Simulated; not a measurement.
# Sc6Sn6Cd4, r2SCAN: a self-consistent calculation at fixed positions

Program: an electronic-structure code (development build), plane waves with its own PAW datasets. The cell is a known structure type with other elements put in, at an estimated volume. It was generated, and needn't be a real material.

## Input

Lengths are in Å, energies in eV and positions fractional. Keys for the starting density, mixing and convergence are left out.

```yaml
crystal:
  lattice:
    - [4.57107, 0.0, 0.0]
    - [2.285535, -5.565316, 0.0]
    - [0.0, 0.0, -14.844206]
  atoms:
    - { symbol: Sc, position: [0.141, 0.718, 0.75] }
    - { symbol: Sc, position: [0.859, 0.282, 0.25] }
    - { symbol: Sn, position: [0.85, 0.3, 0.75] }
    - { symbol: Sn, position: [0.15, 0.7, 0.25] }
    - { symbol: Sn, position: [0.1203, 0.7594, 0.9596] }
    - { symbol: Sn, position: [0.8797, 0.2406, 0.4596] }
    - { symbol: Sn, position: [0.8797, 0.2406, 0.0404] }
    - { symbol: Sn, position: [0.1203, 0.7594, 0.5404] }
    - { symbol: Sc, position: [0.417, 0.166, 0.8895] }
    - { symbol: Sc, position: [0.583, 0.834, 0.3895] }
    - { symbol: Sc, position: [0.583, 0.834, 0.1105] }
    - { symbol: Sc, position: [0.417, 0.166, 0.6105] }
    - { symbol: Cd, position: [0.7099, 0.5802, 0.9055] }
    - { symbol: Cd, position: [0.2901, 0.4198, 0.4055] }
    - { symbol: Cd, position: [0.2901, 0.4198, 0.0945] }
    - { symbol: Cd, position: [0.7099, 0.5802, 0.5945] }
kpoints:
  mp_grid: { grid: [4, 3, 2], shift: [0.5, 0.5, 0.5] }
magnetization:
  spin_polarized: false
scf:
  occupations: { method: fermi_dirac }
  lower_state_search: "off"
hamiltonian:
  pseudopotentials: { kind: paw }
  xc: r2scan
basis:
  ecutwfc: 500
```

## Result

- Free energy: -82152.1844 eV per cell, -5134.5115 eV per atom (its zero depends on the PAW datasets)
- Energy extrapolated to zero smearing: -82152.0020 eV per cell
- Valence electrons: 230
- k-points at the start of the run: 6
- Spin: not polarised

Electrons near each atom are the smooth valence density's integral over a sphere (radii in Å: Sc 1.40, Sn 1.40, Cd 1.40). The spheres may overlap, only waves up to 11 Å⁻¹ are summed, and the values aren't ionic charges.

| Atom | Electrons |
|---|---|
| Sc 1 | 9.30 |
| Sc 2 | 9.30 |
| Sn 3 | 12.36 |
| Sn 4 | 12.36 |
| Sn 5 | 12.49 |
| Sn 6 | 12.49 |
| Sn 7 | 12.49 |
| Sn 8 | 12.49 |
| Sc 9 | 9.31 |
| Sc 10 | 9.31 |
| Sc 11 | 9.31 |
| Sc 12 | 9.31 |
| Cd 13 | 19.04 |
| Cd 14 | 19.04 |
| Cd 15 | 19.04 |
| Cd 16 | 19.04 |

Long-wave Fourier components of the smooth valence density, as its integral over the cell times exp(-iG·r), in electrons:

| h k l | d, Å | Re | Im |
|---|---|---|---|
| 0 0 2 | 7.422 | 33.9 | 0.00 |
| 0 1 0 | 5.565 | -51.4 | 0.00 |
| 0 1 1 | 5.211 | -6.15 | 0.00 |
| 0 1 -1 | 5.211 | 6.15 | 0.00 |
| 0 1 2 | 4.453 | -6.50 | 0.00 |
| 0 1 -2 | 4.453 | -6.50 | 0.00 |
| 1 0 0 | 4.228 | 8.89 | 0.00 |
| 1 1 0 | 4.228 | 8.93 | 0.00 |
| 1 0 1 | 4.067 | -21.9 | 0.00 |
| 1 0 -1 | 4.067 | 21.9 | 0.00 |
| 1 1 1 | 4.067 | 21.9 | 0.00 |
| 1 1 -1 | 4.067 | -21.9 | 0.00 |
| 0 0 4 | 3.711 | -17.1 | 0.00 |
| 0 1 3 | 3.698 | -37.1 | 0.00 |

This state isn't known to be the ground state.
